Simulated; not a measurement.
# CsCd4As3, r2SCAN: a self-consistent calculation at fixed positions

Program: an electronic-structure code (development build), plane waves with its own PAW datasets. The cell matches entry 4326065 of the Crystallography Open Database, at 1.016 times its volume per atom.

## Input

Lengths are in Å, energies in eV and positions fractional. Keys for the starting density, mixing and convergence are left out.

```yaml
crystal:
  lattice:
    - [4.523564, 0.0, 0.0]
    - [0.0, 4.523564, 0.0]
    - [0.0, 0.0, 10.845896]
  atoms:
    - { symbol: Cs, position: [0.0, 0.0, 0.5] }
    - { symbol: Cd, position: [0.0, 0.5, 0.16323] }
    - { symbol: Cd, position: [0.5, 0.0, 0.16323] }
    - { symbol: Cd, position: [0.0, 0.5, 0.83677] }
    - { symbol: Cd, position: [0.5, 0.0, 0.83677] }
    - { symbol: As, position: [0.5, 0.5, 0.3015] }
    - { symbol: As, position: [0.5, 0.5, 0.6985] }
    - { symbol: As, position: [0.0, 0.0, 0.0] }
kpoints:
  mp_grid: { grid: [4, 4, 2], shift: [0.0, 0.0, 0.5] }
magnetization:
  spin_polarized: false
scf:
  occupations: { method: fermi_dirac }
  lower_state_search: "off"
hamiltonian:
  pseudopotentials: { kind: paw }
  xc: r2scan
basis:
  ecutwfc: 500
```

## Result

- Free energy: -53355.1921 eV per cell, -6669.3990 eV per atom (its zero depends on the PAW datasets)
- Energy extrapolated to zero smearing: -53355.1896 eV per cell
- Valence electrons: 134
- k-points at the start of the run: 6
- Spin: not polarised

Electrons near each atom are the smooth valence density's integral over a sphere (radii in Å: Cs 1.40, Cd 1.40, As 1.40). The spheres may overlap, only waves up to 11 Å⁻¹ are summed, and the values aren't ionic charges.

| Atom | Electrons |
|---|---|
| Cs 1 | 6.69 |
| Cd 2 | 18.71 |
| Cd 3 | 18.71 |
| Cd 4 | 18.71 |
| Cd 5 | 18.71 |
| As 6 | 14.06 |
| As 7 | 14.06 |
| As 8 | 14.10 |

Long-wave Fourier components of the smooth valence density, as its integral over the cell times exp(-iG·r), in electrons:

| h k l | d, Å | Re | Im |
|---|---|---|---|
| 0 0 1 | 10.846 | 37.1 | 0.00 |
| 0 0 2 | 5.423 | -33.9 | 0.00 |
| 0 1 0 | 4.524 | -7.29 | 0.00 |
| 1 0 0 | 4.524 | -7.29 | 0.00 |
| 0 1 1 | 4.175 | 14.9 | 0.00 |
| 0 1 -1 | 4.175 | 14.9 | 0.00 |
| 1 0 1 | 4.175 | 14.9 | 0.00 |
| 1 0 -1 | 4.175 | 14.9 | 0.00 |
| 0 0 3 | 3.615 | -34.0 | 0.00 |
| 0 1 2 | 3.474 | 32.5 | 0.00 |
| 0 1 -2 | 3.474 | 32.5 | 0.00 |
| 1 0 2 | 3.474 | 32.5 | 0.00 |
| 1 0 -2 | 3.474 | 32.5 | 0.00 |
| 1 1 0 | 3.199 | -21.1 | 0.00 |

This state isn't known to be the ground state.
